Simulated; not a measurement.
# Pd4As4Se4, PBE: a self-consistent calculation at fixed positions

Program: an electronic-structure code (development build), plane waves with its own PAW datasets. The cell is strained, with displaced atoms. It was generated, and needn't be a real material.

## Input

Lengths are in Å, energies in eV and positions fractional. Keys for the starting density, mixing and convergence are left out.

```yaml
crystal:
  lattice:
    - [6.04854, 0.008119, -0.068413]
    - [0.008119, 5.960426, -0.0803]
    - [-0.068413, -0.0803, 6.044382]
  atoms:
    - { symbol: Pd, position: [0.003955, 0.950815, 0.991933] }
    - { symbol: Pd, position: [0.475433, 0.03375, 0.502921] }
    - { symbol: Pd, position: [0.499652, 0.500461, 0.005535] }
    - { symbol: Pd, position: [0.979968, 0.46703, 0.514039] }
    - { symbol: As, position: [0.633582, 0.600082, 0.620875] }
    - { symbol: As, position: [0.889299, 0.369875, 0.108272] }
    - { symbol: As, position: [0.148075, 0.893639, 0.37057] }
    - { symbol: As, position: [0.343211, 0.084715, 0.86756] }
    - { symbol: Se, position: [0.344351, 0.388611, 0.408727] }
    - { symbol: Se, position: [0.116359, 0.592339, 0.851777] }
    - { symbol: Se, position: [0.882704, 0.142691, 0.643836] }
    - { symbol: Se, position: [0.620601, 0.891741, 0.12091] }
kpoints:
  mp_grid: { grid: [3, 3, 3], shift: [0.0, 0.5, 0.0] }
magnetization:
  spin_polarized: false
scf:
  occupations: { method: fermi_dirac }
  lower_state_search: "off"
hamiltonian:
  pseudopotentials: { kind: paw }
  xc: pbe
basis:
  ecutwfc: 420
```

## Result

- Free energy: -69192.8965 eV per cell, -5766.0747 eV per atom (its zero depends on the PAW datasets)
- Energy extrapolated to zero smearing: -69192.8213 eV per cell
- Valence electrons: 196
- k-points at the start of the run: 14
- Spin: not polarised

Electrons near each atom are the smooth valence density's integral over a sphere (radii in Å: Pd 1.40, As 1.40, Se 1.40). The spheres may overlap, only waves up to 11 Å⁻¹ are summed, and the values aren't ionic charges.

| Atom | Electrons |
|---|---|
| Pd 1 | 17.69 |
| Pd 2 | 17.67 |
| Pd 3 | 17.38 |
| Pd 4 | 17.97 |
| As 5 | 14.08 |
| As 6 | 13.99 |
| As 7 | 14.09 |
| As 8 | 14.17 |
| Se 9 | 15.31 |
| Se 10 | 15.36 |
| Se 11 | 15.33 |
| Se 12 | 15.10 |

Long-wave Fourier components of the smooth valence density, as its integral over the cell times exp(-iG·r), in electrons:

| h k l | d, Å | Re | Im |
|---|---|---|---|
| 1 0 0 | 6.047 | 4.77 | -6.15 |
| 0 0 1 | 6.042 | -1.37 | 8.01 |
| 0 1 0 | 5.959 | -1.55 | -5.65 |
| 1 0 -1 | 4.323 | 3.23 | -2.07 |
| 0 1 -1 | 4.300 | 1.54 | 17.0 |
| 1 1 0 | 4.249 | -3.19 | -7.80 |
| 1 -1 0 | 4.240 | -3.72 | -2.40 |
| 1 0 1 | 4.227 | 1.98 | 10.7 |
| 0 1 1 | 4.187 | 7.44 | 8.10 |
| 1 1 -1 | 3.534 | 17.2 | 3.33 |
| 1 -1 1 | 3.476 | 18.2 | -0.49 |
| 1 -1 -1 | 3.465 | 14.4 | 4.04 |
| 1 1 1 | 3.420 | 19.9 | 4.57 |
| 2 0 0 | 3.024 | 38.5 | 4.71 |

This state isn't known to be the ground state.
